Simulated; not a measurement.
# Au4P6, r2SCAN: a self-consistent calculation at fixed positions

Program: an electronic-structure code (development build), plane waves with its own PAW datasets. The cell is a slab in vacuum. It was generated, and needn't be a real material.

## Input

Lengths are in Å, energies in eV and positions fractional. Keys for the starting density, mixing and convergence are left out.

```yaml
crystal:
  lattice:
    - [4.767969, 0.0, 0.0]
    - [0.981945, -7.91355, 0.0]
    - [0.0, 0.0, 21.66163644]
  atoms:
    - { symbol: Au, position: [0.038612, 0.794603, 0.42156748] }
    - { symbol: Au, position: [0.332129, 0.472358, 0.60760121] }
    - { symbol: Au, position: [0.709044, 0.64602, 0.51831576] }
    - { symbol: Au, position: [0.493591, 0.53363, 0.39239879] }
    - { symbol: P, position: [0.759613, 0.169697, 0.56475874] }
    - { symbol: P, position: [0.560914, 0.10134, 0.46526617] }
    - { symbol: P, position: [0.994951, 0.418837, 0.5253942] }
    - { symbol: P, position: [0.302735, 0.321559, 0.45271106] }
    - { symbol: P, position: [0.374879, 0.907027, 0.49991418] }
    - { symbol: P, position: [0.106711, 0.98366, 0.59316465] }
kpoints:
  mp_grid: { grid: [4, 3, 1], shift: [0.0, 0.0, 0.0] }
magnetization:
  spin_polarized: false
scf:
  occupations: { method: fermi_dirac, width: 0.0965 }
  lower_state_search: "off"
hamiltonian:
  pseudopotentials: { kind: paw }
  xc: r2scan
efield:
  axis: 3
  dipole_correction: true
  amplitude: -0.002
basis:
  ecutwfc: 500
```

## Result

- Free energy: -57202.5932 eV per cell, -5720.2593 eV per atom (its zero depends on the PAW datasets)
- Energy extrapolated to zero smearing: -57202.5406 eV per cell
- Valence electrons: 106
- k-points at the start of the run: 7
- Spin: not polarised

Electrons near each atom are the smooth valence density's integral over a sphere (radii in Å: Au 1.40, P 1.39). The spheres may overlap, only waves up to 11 Å⁻¹ are summed, and the values aren't ionic charges.

| Atom | Electrons |
|---|---|
| Au 1 | 17.68 |
| Au 2 | 17.70 |
| Au 3 | 18.01 |
| Au 4 | 17.72 |
| P 5 | 4.40 |
| P 6 | 4.98 |
| P 7 | 4.91 |
| P 8 | 4.83 |
| P 9 | 4.76 |
| P 10 | 4.32 |

Long-wave Fourier components of the smooth valence density, as the integral over the cell of the density times exp(-iG·r), in electrons:

| h k l | d, Å | Re | Im |
|---|---|---|---|
| 0 0 1 | 21.662 | -92.3 | -3.81 |
| 0 0 2 | 10.831 | 57.6 | 6.53 |
| 0 1 0 | 7.913 | -32.5 | 22.1 |
| 0 1 1 | 7.433 | 36.5 | -21.4 |
| 0 1 -1 | 7.433 | 15.8 | -19.0 |
| 0 0 3 | 7.221 | -17.0 | -7.26 |
| 0 1 2 | 6.390 | -26.9 | 18.1 |
| 0 1 -2 | 6.390 | 6.10 | 12.5 |
| 0 0 4 | 5.415 | -13.9 | 5.53 |
| 0 1 3 | 5.334 | 9.69 | -13.6 |
| 0 1 -3 | 5.334 | -22.7 | -4.14 |
| 1 0 0 | 4.732 | -12.2 | -5.87 |
| 1 0 1 | 4.623 | 12.9 | 2.46 |
| 1 0 -1 | 4.623 | 5.55 | 1.86 |

This state isn't known to be the ground state.
